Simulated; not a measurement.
# Sr2O6NH3, r2SCAN: a self-consistent calculation at fixed positions

Program: an electronic-structure code (development build), plane waves with its own PAW datasets. The cell is a slab in vacuum. It was generated, and needn't be a real material.

## Input

Lengths are in Å, energies in eV and positions fractional. Keys for the starting density, mixing and convergence are left out.

```yaml
crystal:
  lattice:
    - [3.570428, 0.0, 0.0]
    - [-0.044915, -6.596895, 0.0]
    - [0.0, 0.0, 17.538414]
  atoms:
    - { symbol: Sr, position: [0.998645, 0.696067, 0.02138] }
    - { symbol: Sr, position: [0.005149, 0.68973, 0.239298] }
    - { symbol: O, position: [0.991909, 0.388211, 0.130367] }
    - { symbol: O, position: [0.016293, 0.095644, 0.188036] }
    - { symbol: O, position: [0.99276, 0.095086, 0.067166] }
    - { symbol: "N", position: [0.012467, 0.192563, 0.129333] }
    - { symbol: O, position: [0.491028, 0.421206, 0.279541] }
    - { symbol: O, position: [0.510615, 0.741943, 0.125784] }
    - { symbol: O, position: [0.498155, 0.917789, 0.305141] }
    - { symbol: H, position: [0.499743, 0.343346, 0.226926] }
    - { symbol: H, position: [0.522578, 0.894889, 0.125924] }
    - { symbol: H, position: [0.506325, 0.344877, 0.031011] }
kpoints:
  mp_grid: { grid: [5, 3, 1], shift: [0.5, 0.0, 0.0] }
magnetization:
  spin_polarized: false
scf:
  occupations: { method: fermi_dirac, width: 0.0264 }
  lower_state_search: "off"
hamiltonian:
  pseudopotentials: { kind: paw }
  xc: r2scan
basis:
  ecutwfc: 500
```

## Result

- Free energy: -10946.8252 eV per cell, -912.2354 eV per atom (its zero depends on the PAW datasets)
- Energy extrapolated to zero smearing: -10946.8035 eV per cell
- Valence electrons: 64
- k-points at the start of the run: 8
- Spin: not polarised

Electrons near each atom are the smooth valence density's integral over a sphere (radii in Å: Sr 1.40, O 0.95, N 1.02, H 0.66). The spheres may overlap, only waves up to 11 Å⁻¹ are summed, and the values aren't ionic charges.

| Atom | Electrons |
|---|---|
| Sr 1 | 7.97 |
| Sr 2 | 8.01 |
| O 3 | 5.91 |
| O 4 | 6.05 |
| O 5 | 5.97 |
| N 6 | 6.70 |
| O 7 | 5.61 |
| O 8 | 5.80 |
| O 9 | 5.28 |
| H 10 | 0.86 |
| H 11 | 0.96 |
| H 12 | 0.51 |

Long-wave Fourier components of the smooth valence density, as its integral over the cell times exp(-iG·r), in electrons:

| h k l | d, Å | Re | Im |
|---|---|---|---|
| 0 0 1 | 17.538 | 28.0 | -44.6 |
| 0 0 2 | 8.769 | -11.2 | -24.0 |
| 0 1 0 | 6.597 | 0.11 | 5.43 |
| 0 1 1 | 6.175 | 2.19 | 1.04 |
| 0 1 -1 | 6.175 | -2.03 | 1.67 |
| 0 0 3 | 5.846 | -1.62 | -1.75 |
| 0 1 2 | 5.272 | -2.79 | -0.96 |
| 0 1 -2 | 5.272 | 4.95 | 1.93 |
| 0 0 4 | 4.385 | 2.69 | -9.63 |
| 0 1 3 | 4.375 | -5.43 | 3.26 |
| 0 1 -3 | 4.375 | 3.32 | 11.8 |
| 0 1 4 | 3.652 | -2.27 | 7.32 |
| 0 1 -4 | 3.652 | -7.56 | 9.63 |
| 1 0 0 | 3.570 | 12.2 | -0.32 |

This state isn't known to be the ground state.
